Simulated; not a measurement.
# Mg2La2Ba, a composed functional: a self-consistent calculation at fixed positions

Program: an electronic-structure code (development build), plane waves with its own PAW datasets. The cell is a known structure type with other elements put in, at an estimated volume. It was generated, and needn't be a real material.

## Input

Lengths are in Å, energies in eV and positions fractional. Keys for the starting density, mixing and convergence are left out.

```yaml
crystal:
  lattice:
    - [4.915942, 0.0, 0.0]
    - [-2.457971, 4.257331, 0.0]
    - [0.0, 0.0, 8.18975]
  atoms:
    - { symbol: Mg, position: [0.3333, 0.6667, 0.6286] }
    - { symbol: Mg, position: [0.6667, 0.3333, 0.3714] }
    - { symbol: La, position: [0.3333, 0.6667, 0.2571] }
    - { symbol: La, position: [0.6667, 0.3333, 0.7429] }
    - { symbol: Ba, position: [0.0, 0.0, 0.0] }
kpoints:
  mp_grid: { grid: [3, 3, 1], shift: [0, 0, 0] }
magnetization:
  spin_polarized: false
scf:
  occupations: { method: fermi_dirac }
hamiltonian:
  pseudopotentials: { kind: paw }
  xc:
    exchange: pbe
    correlation: pbe
    exx: { coeff: 0.365, omega: 0.224 }
basis:
  ecutwfc: 420
```

## Result

The hybrid ran on the mesh above. Its free energy and density were then corrected to a 4×4×3 mesh, by adding the change that a PBE run showed between the two meshes.

- Free energy: -22314.5476 eV per cell, -4462.9095 eV per atom (its zero depends on the PAW datasets)
- Valence electrons: 52
- k-points at the start of the run: 4
- Spin: not polarised

Electrons near each atom are the smooth valence density's integral over a sphere (radii in Å: Mg 1.40, La 1.40, Ba 1.40). The spheres may overlap, only waves up to 11 Å⁻¹ are summed, and the values aren't ionic charges.

| Atom | Electrons |
|---|---|
| Mg 1 | 9.05 |
| Mg 2 | 9.05 |
| La 3 | 8.28 |
| La 4 | 8.28 |
| Ba 5 | 7.43 |

Long-wave Fourier components of the smooth valence density, as its integral over the cell times exp(-iG·r), in electrons:

| h k l | d, Å | Re | Im |
|---|---|---|---|
| 0 0 1 | 8.190 | -5.51 | 0.00 |
| 0 1 0 | 4.257 | -8.86 | 0.00 |
| 1 0 0 | 4.257 | -8.86 | 0.00 |
| 1 -1 0 | 4.257 | -8.87 | 0.00 |
| 0 0 2 | 4.095 | -7.24 | 0.00 |
| 0 1 1 | 3.777 | 9.92 | 0.00 |
| 0 1 -1 | 3.777 | 10.7 | 0.00 |
| 1 0 1 | 3.777 | 10.7 | 0.00 |
| 1 0 -1 | 3.777 | 9.92 | 0.00 |
| 1 -1 1 | 3.777 | 9.92 | 0.00 |
| 1 -1 -1 | 3.777 | 10.7 | 0.00 |
| 0 1 2 | 2.951 | 18.8 | 0.00 |
| 0 1 -2 | 2.951 | -4.04 | 0.00 |
| 1 0 2 | 2.951 | -4.04 | 0.00 |

This state isn't known to be the ground state.
